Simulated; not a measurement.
# Mg24Nd2, r2SCAN: a self-consistent calculation at fixed positions

Program: an electronic-structure code (development build), plane waves with its own PAW datasets. The cell is a slab in vacuum. It was generated, and needn't be a real material.

## Input

Lengths are in Å, energies in eV and positions fractional. Keys for the starting density, mixing and convergence are left out.

```yaml
crystal:
  lattice:
    - [6.039622, 0.0, 0.0]
    - [3.035932, 7.274886, 0.0]
    - [0.0, 0.0, 21.9495]
  atoms:
    - { symbol: Mg, position: [0.096141, 0.006907, 0.268567] }
    - { symbol: Mg, position: [0.573438, 0.021069, 0.606519] }
    - { symbol: Mg, position: [0.348257, 0.502225, 0.096031] }
    - { symbol: Mg, position: [0.827752, 0.516975, 0.435562] }
    - { symbol: Mg, position: [0.595122, 0.005791, 0.270121] }
    - { symbol: Mg, position: [0.077483, 0.014788, 0.603378] }
    - { symbol: Mg, position: [0.857772, 0.500655, 0.097984] }
    - { symbol: Mg, position: [0.332111, 0.513795, 0.436559] }
    - { symbol: Nd, position: [0.853903, 0.003184, 0.098251] }
    - { symbol: Nd, position: [0.335836, 0.014857, 0.436488] }
    - { symbol: Mg, position: [0.658761, 0.360569, 0.223913] }
    - { symbol: Mg, position: [0.141128, 0.386829, 0.558197] }
    - { symbol: Mg, position: [0.01441, 0.655375, 0.219738] }
    - { symbol: Mg, position: [0.517911, 0.654311, 0.559732] }
    - { symbol: Mg, position: [0.526931, 0.6476, 0.311594] }
    - { symbol: Mg, position: [0.999288, 0.662942, 0.652972] }
    - { symbol: Mg, position: [0.16184, 0.364618, 0.311653] }
    - { symbol: Mg, position: [0.648019, 0.374058, 0.652251] }
    - { symbol: Mg, position: [0.45932, 0.773674, 0.023717] }
    - { symbol: Mg, position: [0.944775, 0.790545, 0.363111] }
    - { symbol: Mg, position: [0.237947, 0.224114, 0.022219] }
    - { symbol: Mg, position: [0.725009, 0.238562, 0.360439] }
    - { symbol: Mg, position: [0.224318, 0.219051, 0.174387] }
    - { symbol: Mg, position: [0.719778, 0.238957, 0.512314] }
    - { symbol: Mg, position: [0.451106, 0.784883, 0.174576] }
    - { symbol: Mg, position: [0.940212, 0.791437, 0.509933] }
kpoints:
  mp_grid: { grid: [3, 3, 1], shift: [0.0, 0.5, 0.0] }
magnetization:
  spin_polarized: false
scf:
  occupations: { method: gaussian, width: 0.0477 }
  lower_state_search: standard
hamiltonian:
  pseudopotentials: { kind: paw }
  xc: r2scan
basis:
  ecutwfc: 500
```

## Result

- Free energy: -60913.0972 eV per cell, -2342.8114 eV per atom (its zero depends on the PAW datasets)
- Valence electrons: 268
- Spin: not polarised

Electrons near each atom are the smooth valence density's integral over a sphere (radii in Å: Mg 1.40, Nd 1.40). The spheres may overlap, only waves up to 11 Å⁻¹ are summed, and the values aren't ionic charges.

| Atom | Electrons |
|---|---|
| Mg 1 | 8.93 |
| Mg 2 | 8.84 |
| Mg 3 | 8.86 |
| Mg 4 | 8.90 |
| Mg 5 | 8.93 |
| Mg 6 | 8.84 |
| Mg 7 | 8.87 |
| Mg 8 | 8.89 |
| Nd 9 | 11.40 |
| Nd 10 | 11.39 |
| Mg 11 | 8.82 |
| Mg 12 | 8.80 |
| Mg 13 | 8.81 |
| Mg 14 | 8.80 |
| Mg 15 | 8.83 |
| Mg 16 | 8.71 |
| Mg 17 | 8.82 |
| Mg 18 | 8.72 |
| Mg 19 | 8.73 |
| Mg 20 | 8.86 |
| Mg 21 | 8.73 |
| Mg 22 | 8.87 |
| Mg 23 | 8.86 |
| Mg 24 | 8.86 |
| Mg 25 | 8.85 |
| Mg 26 | 8.87 |

Long-wave Fourier components of the smooth valence density, as its integral over the cell times exp(-iG·r), in electrons:

| h k l | d, Å | Re | Im |
|---|---|---|---|
| 0 0 1 | 21.950 | -59.3 | -88.6 |
| 0 0 2 | 10.975 | 18.4 | -50.4 |
| 0 0 3 | 7.316 | 8.14 | 10.5 |
| 0 1 0 | 7.275 | -9.61 | 1.09 |
| 0 1 1 | 6.905 | 3.53 | 0.79 |
| 0 1 -1 | 6.905 | 3.79 | -2.18 |
| 0 1 2 | 6.064 | -3.84 | 1.86 |
| 0 1 -2 | 6.064 | -4.33 | -0.66 |
| 1 1 0 | 5.582 | -0.38 | -0.62 |
| 1 0 0 | 5.574 | 0.01 | 1.91 |
| 0 0 4 | 5.487 | -11.6 | -22.5 |
| 1 1 1 | 5.410 | -13.6 | -10.3 |
| 1 1 -1 | 5.410 | -2.55 | -15.7 |
| 1 0 1 | 5.402 | -12.5 | -13.3 |

This state isn't known to be the ground state.
